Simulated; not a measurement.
# SiCRhNi4Sn, PBE: a self-consistent calculation at fixed positions

Program: an electronic-structure code (development build), plane waves with its own PAW datasets. The cell is a stack of two films. It was generated, and needn't be a real material.

## Input

Lengths are in Å, energies in eV and positions fractional. Keys for the starting density, mixing and convergence are left out.

```yaml
crystal:
  lattice:
    - [4.01687, 0.014655, -0.012932]
    - [2.021126, 3.48589, 0.025491]
    - [-0.025815, 0.073663, 8.090079]
  atoms:
    - { symbol: Si, position: [0.894236, 0.412365, 0.081767] }
    - { symbol: C, position: [0.22721, 0.746678, 0.111747] }
    - { symbol: Rh, position: [0.458029, 0.120393, 0.358764] }
    - { symbol: Ni, position: [0.294352, 0.971555, 0.806176] }
    - { symbol: Ni, position: [0.807337, 0.961626, 0.814516] }
    - { symbol: Ni, position: [0.129246, 0.790123, 0.45814] }
    - { symbol: Ni, position: [0.327232, 0.460984, 0.81332] }
    - { symbol: Sn, position: [0.822074, 0.442898, 0.539016] }
kpoints:
  mp_grid: { grid: [5, 5, 3], shift: [0.0, 0.5, 0.0] }
magnetization:
  spin_polarized: false
scf:
  occupations: { method: fermi_dirac }
  lower_state_search: "off"
hamiltonian:
  pseudopotentials: { kind: paw }
  xc: pbe
basis:
  ecutwfc: 420
```

## Result

- Free energy: -36662.1546 eV per cell, -4582.7693 eV per atom (its zero depends on the PAW datasets)
- Energy extrapolated to zero smearing: -36661.9784 eV per cell
- Valence electrons: 111
- k-points at the start of the run: 38
- Spin: not polarised

Electrons near each atom are the smooth valence density's integral over a sphere (radii in Å: Si 1.40, C 1.06, Rh 1.40, Ni 1.38, Sn 1.40). The spheres may overlap, only waves up to 11 Å⁻¹ are summed, and the values aren't ionic charges.

| Atom | Electrons |
|---|---|
| Si 1 | 2.88 |
| C 2 | 3.24 |
| Rh 3 | 16.27 |
| Ni 4 | 18.90 |
| Ni 5 | 18.94 |
| Ni 6 | 18.09 |
| Ni 7 | 18.92 |
| Sn 8 | 12.51 |

Long-wave Fourier components of the smooth valence density, as its integral over the cell times exp(-iG·r), in electrons:

| h k l | d, Å | Re | Im |
|---|---|---|---|
| 0 0 1 | 8.089 | -13.9 | 30.2 |
| 0 0 2 | 4.045 | -11.8 | 43.1 |
| 1 1 0 | 3.490 | 7.08 | 16.8 |
| 0 1 0 | 3.478 | 16.8 | 7.02 |
| 1 0 0 | 3.467 | -1.72 | -20.4 |
| 0 1 1 | 3.217 | 0.43 | 1.11 |
| 1 1 1 | 3.208 | -6.42 | 9.88 |
| 1 0 -1 | 3.204 | -10.9 | -2.30 |
| 1 1 -1 | 3.200 | 2.72 | -2.65 |
| 0 1 -1 | 3.174 | 5.87 | -7.37 |
| 1 0 1 | 3.170 | -2.93 | -0.21 |
| 0 0 3 | 2.696 | -42.3 | -26.7 |
| 0 1 2 | 2.661 | -15.1 | 28.6 |
| 1 0 -2 | 2.652 | 0.29 | 17.2 |

This state isn't known to be the ground state.
